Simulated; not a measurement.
# Pt4Se8, PBE: a self-consistent calculation at fixed positions

Program: an electronic-structure code (development build), plane waves with its own PAW datasets. The cell is strained, with displaced atoms. It was generated, and needn't be a real material.

## Input

Lengths are in Å, energies in eV and positions fractional. Keys for the starting density, mixing and convergence are left out.

```yaml
crystal:
  lattice:
    - [3.718243, 0.005751, -5.000737]
    - [-3.679221, 6.388816, 0.02138]
    - [3.670577, 0.011789, 4.96567]
  atoms:
    - { symbol: Pt, position: [0.052784, 0.016546, 0.043828] }
    - { symbol: Pt, position: [0.975371, 0.532036, 0.053687] }
    - { symbol: Pt, position: [0.553139, 0.065375, 0.54954] }
    - { symbol: Pt, position: [0.485388, 0.518746, 0.509154] }
    - { symbol: Se, position: [0.081462, 0.322942, 0.29925] }
    - { symbol: Se, position: [0.018793, 0.876549, 0.298216] }
    - { symbol: Se, position: [0.547265, 0.306659, 0.809798] }
    - { symbol: Se, position: [0.569839, 0.836579, 0.85497] }
    - { symbol: Se, position: [0.475981, 0.166904, 0.173647] }
    - { symbol: Se, position: [0.388741, 0.639957, 0.150265] }
    - { symbol: Se, position: [0.949319, 0.158213, 0.743392] }
    - { symbol: Se, position: [0.924337, 0.656094, 0.725938] }
kpoints:
  mp_grid: { grid: [4, 3, 4], shift: [0.5, 0.5, 0.5] }
magnetization:
  spin_polarized: false
scf:
  occupations: { method: fermi_dirac }
  lower_state_search: "off"
hamiltonian:
  pseudopotentials: { kind: paw }
  xc: pbe
basis:
  ecutwfc: 420
```

## Result

- Free energy: -93841.4125 eV per cell, -7820.1177 eV per atom (its zero depends on the PAW datasets)
- Energy extrapolated to zero smearing: -93841.3317 eV per cell
- Valence electrons: 200
- k-points at the start of the run: 24
- Spin: not polarised

Electrons near each atom are the smooth valence density's integral over a sphere (radii in Å: Pt 1.40, Se 1.40). The spheres may overlap, only waves up to 11 Å⁻¹ are summed, and the values aren't ionic charges.

| Atom | Electrons |
|---|---|
| Pt 1 | 17.77 |
| Pt 2 | 17.37 |
| Pt 3 | 17.57 |
| Pt 4 | 17.31 |
| Se 5 | 15.60 |
| Se 6 | 15.48 |
| Se 7 | 15.78 |
| Se 8 | 14.98 |
| Se 9 | 15.15 |
| Se 10 | 15.12 |
| Se 11 | 15.40 |
| Se 12 | 15.26 |

Long-wave Fourier components of the smooth valence density, as its integral over the cell times exp(-iG·r), in electrons:

| h k l | d, Å | Re | Im |
|---|---|---|---|
| 0 1 0 | 6.397 | 3.15 | -8.43 |
| 1 0 0 | 5.411 | 1.10 | 2.15 |
| 1 -1 0 | 5.398 | 5.88 | -3.12 |
| 0 0 1 | 5.373 | 16.4 | -2.18 |
| 0 1 -1 | 5.355 | 1.96 | 5.47 |
| 1 0 -1 | 4.983 | 57.8 | 9.07 |
| 1 -1 -1 | 3.934 | -6.98 | 1.77 |
| 1 1 -1 | 3.929 | -4.88 | -5.01 |
| 1 -1 1 | 3.694 | -2.53 | -8.47 |
| 1 1 0 | 3.474 | 2.22 | 12.2 |
| 0 1 1 | 3.466 | 2.68 | 8.86 |
| 1 -2 0 | 3.464 | 7.83 | -9.48 |
| 0 2 -1 | 3.451 | -13.8 | 9.69 |
| 1 0 1 | 3.206 | -16.8 | -15.5 |

This state isn't known to be the ground state.
